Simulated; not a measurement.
# Ba2H2Br2, r2SCAN: a self-consistent calculation at fixed positions

Program: an electronic-structure code (development build), plane waves with its own PAW datasets. The cell is strained, with displaced atoms. It was generated, and needn't be a real material.

## Input

Lengths are in Å, energies in eV and positions fractional. Keys for the starting density, mixing and convergence are left out.

```yaml
crystal:
  lattice:
    - [4.396381, -0.081123, 0.029103]
    - [-0.081123, 4.575677, -0.054886]
    - [0.047366, -0.089328, 7.468066]
  atoms:
    - { symbol: Ba, position: [0.001204, 0.520288, 0.169359] }
    - { symbol: Ba, position: [0.500806, 0.021006, 0.827402] }
    - { symbol: H, position: [0.986006, 0.994742, 0.006968] }
    - { symbol: H, position: [0.496543, 0.506952, 0.999597] }
    - { symbol: Br, position: [0.994834, 0.502859, 0.671209] }
    - { symbol: Br, position: [0.519988, 0.988746, 0.322888] }
kpoints:
  mp_grid: { grid: [4, 4, 3], shift: [0.0, 0.0, 0.0] }
magnetization:
  spin_polarized: false
scf:
  occupations: { method: fermi_dirac }
  lower_state_search: "off"
hamiltonian:
  pseudopotentials: { kind: paw }
  xc: r2scan
basis:
  ecutwfc: 500
```

## Result

- Free energy: -17556.2794 eV per cell, -2926.0466 eV per atom (its zero depends on the PAW datasets)
- Energy extrapolated to zero smearing: -17556.2794 eV per cell
- Valence electrons: 36
- k-points at the start of the run: 26
- Spin: not polarised

Electrons near each atom are the smooth valence density's integral over a sphere (radii in Å: Ba 1.40, H 0.66, Br 1.40). The spheres may overlap, only waves up to 11 Å⁻¹ are summed, and the values aren't ionic charges.

| Atom | Electrons |
|---|---|
| Ba 1 | 7.36 |
| Ba 2 | 7.35 |
| H 3 | 0.68 |
| H 4 | 0.68 |
| Br 5 | 6.13 |
| Br 6 | 6.14 |

Long-wave Fourier components of the smooth valence density, as the integral over the cell of the density times exp(-iG·r), in electrons:

| h k l | d, Å | Re | Im |
|---|---|---|---|
| 0 0 1 | 7.466 | 4.12 | -0.08 |
| 0 1 0 | 4.572 | -0.02 | 0.49 |
| 1 0 0 | 4.394 | 0.03 | 0.81 |
| 0 1 -1 | 3.941 | -1.32 | -1.29 |
| 0 1 1 | 3.859 | 1.38 | 1.06 |
| 1 0 1 | 3.807 | 0.24 | -1.56 |
| 1 0 -1 | 3.767 | -0.36 | 1.07 |
| 0 0 2 | 3.733 | -7.96 | -0.35 |
| 1 -1 0 | 3.227 | -12.4 | -0.36 |
| 1 1 0 | 3.113 | -11.7 | 1.18 |
| 1 -1 1 | 2.990 | 1.75 | -0.53 |
| 1 -1 -1 | 2.935 | 0.43 | -0.40 |
| 0 1 -2 | 2.926 | -0.86 | -9.95 |
| 1 1 -1 | 2.881 | 0.92 | 0.46 |

This state isn't known to be the ground state.
